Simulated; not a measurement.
# IrAl, PBE: a self-consistent calculation at fixed positions

Program: an electronic-structure code (development build), plane waves with its own PAW datasets. The cell is a known structure type with other elements put in, at an estimated volume. It was generated, and needn't be a real material.

## Input

Lengths are in Å, energies in eV and positions fractional. Keys for the starting density, mixing and convergence are left out.

```yaml
crystal:
  lattice:
    - [2.995601, 0.0, 0.0]
    - [0.0, 2.995601, 0.0]
    - [0.0, 0.0, 2.995601]
  atoms:
    - { symbol: Ir, position: [0.0, 0.0, 0.0] }
    - { symbol: Al, position: [0.5, 0.5, 0.5] }
kpoints:
  mp_grid: { grid: [6, 6, 6], shift: [0.0, 0.0, 0.0] }
magnetization:
  spin_polarized: false
scf:
  occupations: { method: gaussian, width: 0.0191 }
  lower_state_search: "off"
hamiltonian:
  pseudopotentials: { kind: paw }
  xc: pbe
basis:
  ecutwfc: 420
```

## Result

- Free energy: -12474.6020 eV per cell, -6237.3010 eV per atom (its zero depends on the PAW datasets)
- Energy extrapolated to zero smearing: -12474.6014 eV per cell
- Valence electrons: 20
- k-points at the start of the run: 20
- Spin: not polarised

Electrons near each atom are the smooth valence density's integral over a sphere (radii in Å: Ir 1.40, Al 1.40). The spheres may overlap, only waves up to 11 Å⁻¹ are summed, and the values aren't ionic charges.

| Atom | Electrons |
|---|---|
| Ir 1 | 16.24 |
| Al 2 | 2.73 |

Long-wave Fourier components of the smooth valence density, as its integral over the cell times exp(-iG·r), in electrons:

| h k l | d, Å | Re | Im |
|---|---|---|---|
| 0 0 1 | 2.996 | 9.44 | 0.00 |
| 0 1 0 | 2.996 | 9.44 | 0.00 |
| 1 0 0 | 2.996 | 9.44 | 0.00 |
| 0 1 1 | 2.118 | 6.17 | 0.00 |
| 0 1 -1 | 2.118 | 6.17 | 0.00 |
| 1 0 1 | 2.118 | 6.17 | 0.00 |
| 1 0 -1 | 2.118 | 6.17 | 0.00 |
| 1 1 0 | 2.118 | 6.17 | 0.00 |
| 1 -1 0 | 2.118 | 6.17 | 0.00 |
| 1 1 1 | 1.730 | 4.38 | 0.00 |
| 1 1 -1 | 1.730 | 4.38 | 0.00 |
| 1 -1 1 | 1.730 | 4.38 | 0.00 |
| 1 -1 -1 | 1.730 | 4.38 | 0.00 |
| 0 0 2 | 1.498 | 2.69 | 0.00 |

This state isn't known to be the ground state.
